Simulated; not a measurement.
# Sr2MoFeO6, PBE: a self-consistent calculation at fixed positions

Program: an electronic-structure code (development build), plane waves with its own PAW datasets. The cell matches entry 1526639 of the Crystallography Open Database, at 0.992 times its volume per atom.

## Input

Lengths are in Å, energies in eV and positions fractional. Keys for the starting density, mixing and convergence are left out.

```yaml
crystal:
  lattice:
    - [0.0, 5.558024, 0.0]
    - [5.558024, 0.0, 0.0]
    - [2.779012, 2.779012, -3.943296]
  atoms:
    - { symbol: Sr, position: [0.75, 0.25, 0.5] }
    - { symbol: Sr, position: [0.25, 0.75, 0.5] }
    - { symbol: Mo, position: [0.5, 0.5, 0.0] }
    - { symbol: Fe, position: [0.0, 0.0, 0.0] }
    - { symbol: O, position: [0.235, 0.235, 0.53] }
    - { symbol: O, position: [0.765, 0.765, 0.47] }
    - { symbol: O, position: [0.248, 0.248, 0.0] }
    - { symbol: O, position: [0.248, 0.752, 0.0] }
    - { symbol: O, position: [0.752, 0.752, 0.0] }
    - { symbol: O, position: [0.752, 0.248, 0.0] }
kpoints:
  mp_grid: { grid: [4, 4, 5], shift: [0.0, 0.0, 0.5] }
magnetization:
  spin_polarized: false
scf:
  occupations: { method: fermi_dirac }
  lower_state_search: "off"
hamiltonian:
  pseudopotentials: { kind: paw }
  xc: pbe
basis:
  ecutwfc: 420
```

## Result

- Free energy: -19936.8633 eV per cell, -1993.6863 eV per atom (its zero depends on the PAW datasets)
- Energy extrapolated to zero smearing: -19936.8199 eV per cell
- Valence electrons: 86
- k-points at the start of the run: 27
- Spin: not polarised

Electrons near each atom are the smooth valence density's integral over a sphere (radii in Å: Sr 1.40, Mo 1.40, Fe 1.40, O 0.95). The spheres may overlap, only waves up to 11 Å⁻¹ are summed, and the values aren't ionic charges.

| Atom | Electrons |
|---|---|
| Sr 1 | 8.04 |
| Sr 2 | 8.04 |
| Mo 3 | 13.12 |
| Fe 4 | 16.93 |
| O 5 | 5.70 |
| O 6 | 5.70 |
| O 7 | 5.70 |
| O 8 | 5.70 |
| O 9 | 5.70 |
| O 10 | 5.70 |

Long-wave Fourier components of the smooth valence density, as its integral over the cell times exp(-iG·r), in electrons:

| h k l | d, Å | Re | Im |
|---|---|---|---|
| 0 1 0 | 4.543 | 4.45 | 0.00 |
| 0 1 1 | 4.543 | 4.45 | 0.00 |
| 1 0 0 | 4.543 | 4.45 | 0.00 |
| 1 0 1 | 4.543 | 4.45 | 0.00 |
| 0 0 1 | 3.943 | 20.5 | 0.00 |
| 1 1 1 | 3.930 | 20.4 | 0.00 |
| 1 -1 0 | 3.930 | 20.3 | 0.00 |
| 1 1 0 | 2.784 | 17.8 | 0.00 |
| 1 1 2 | 2.784 | 17.8 | 0.00 |
| 1 -1 1 | 2.784 | 17.8 | 0.00 |
| 1 -1 -1 | 2.784 | 17.8 | 0.00 |
| 0 2 1 | 2.779 | 17.6 | 0.00 |
| 2 0 1 | 2.779 | 17.6 | 0.00 |
| 0 1 2 | 2.376 | 2.13 | 0.00 |

This state isn't known to be the ground state.
